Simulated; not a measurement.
# Pt2Sn4, PBE: a self-consistent calculation at fixed positions

Program: an electronic-structure code (development build), plane waves with its own PAW datasets. The cell is a slab in vacuum. It was generated, and needn't be a real material.

## Input

Lengths are in Å, energies in eV and positions fractional. Keys for the starting density, mixing and convergence are left out.

```yaml
crystal:
  lattice:
    - [4.45333, 0.0, 0.0]
    - [2.03469, -4.020051, 0.0]
    - [0.0, 0.0, 22.5430403]
  atoms:
    - { symbol: Pt, position: [0.185436, 0.151816, 0.42172839] }
    - { symbol: Pt, position: [0.544568, 0.456567, 0.58284542] }
    - { symbol: Sn, position: [0.507967, 0.477535, 0.4585354] }
    - { symbol: Sn, position: [0.879975, 0.77428, 0.6229435] }
    - { symbol: Sn, position: [0.853399, 0.820413, 0.37705651] }
    - { symbol: Sn, position: [0.216862, 0.116691, 0.54071137] }
kpoints:
  mp_grid: { grid: [5, 5, 1], shift: [0.5, 0.0, 0.0] }
magnetization:
  spin_polarized: false
scf:
  occupations: { method: cold, width: 0.0128 }
  lower_state_search: "off"
hamiltonian:
  pseudopotentials: { kind: paw }
  xc: pbe
efield:
  axis: 3
  dipole_correction: true
basis:
  ecutwfc: 420
```

## Result

- Free energy: -49144.1598 eV per cell, -8190.6933 eV per atom (its zero depends on the PAW datasets)
- Energy extrapolated to zero smearing: -49144.1597 eV per cell
- Valence electrons: 92
- k-points at the start of the run: 13
- Spin: not polarised

Electrons near each atom are the smooth valence density's integral over a sphere (radii in Å: Pt 1.40, Sn 1.40). The spheres may overlap, only waves up to 11 Å⁻¹ are summed, and the values aren't ionic charges.

| Atom | Electrons |
|---|---|
| Pt 1 | 17.10 |
| Pt 2 | 17.06 |
| Sn 3 | 12.32 |
| Sn 4 | 12.20 |
| Sn 5 | 12.18 |
| Sn 6 | 12.31 |

Long-wave Fourier components of the smooth valence density, as its integral over the cell times exp(-iG·r), in electrons:

| h k l | d, Å | Re | Im |
|---|---|---|---|
| 0 0 1 | 22.543 | -77.7 | 0.39 |
| 0 0 2 | 11.271 | 42.2 | -0.42 |
| 0 0 3 | 7.514 | -2.58 | -0.05 |
| 0 0 4 | 5.636 | -24.9 | 0.89 |
| 0 0 5 | 4.509 | 33.5 | -1.75 |
| 0 1 0 | 4.020 | -1.87 | -3.87 |
| 1 0 0 | 3.973 | -2.25 | -3.17 |
| 0 1 1 | 3.958 | -0.02 | -0.47 |
| 0 1 -1 | 3.958 | 5.22 | 14.7 |
| 1 0 1 | 3.913 | 0.34 | 1.05 |
| 1 0 -1 | 3.913 | 8.87 | 10.9 |
| 1 1 0 | 3.816 | 1.14 | -2.24 |
| 0 1 2 | 3.786 | 0.09 | -2.50 |
| 0 1 -2 | 3.786 | -8.19 | -25.5 |

This state isn't known to be the ground state.
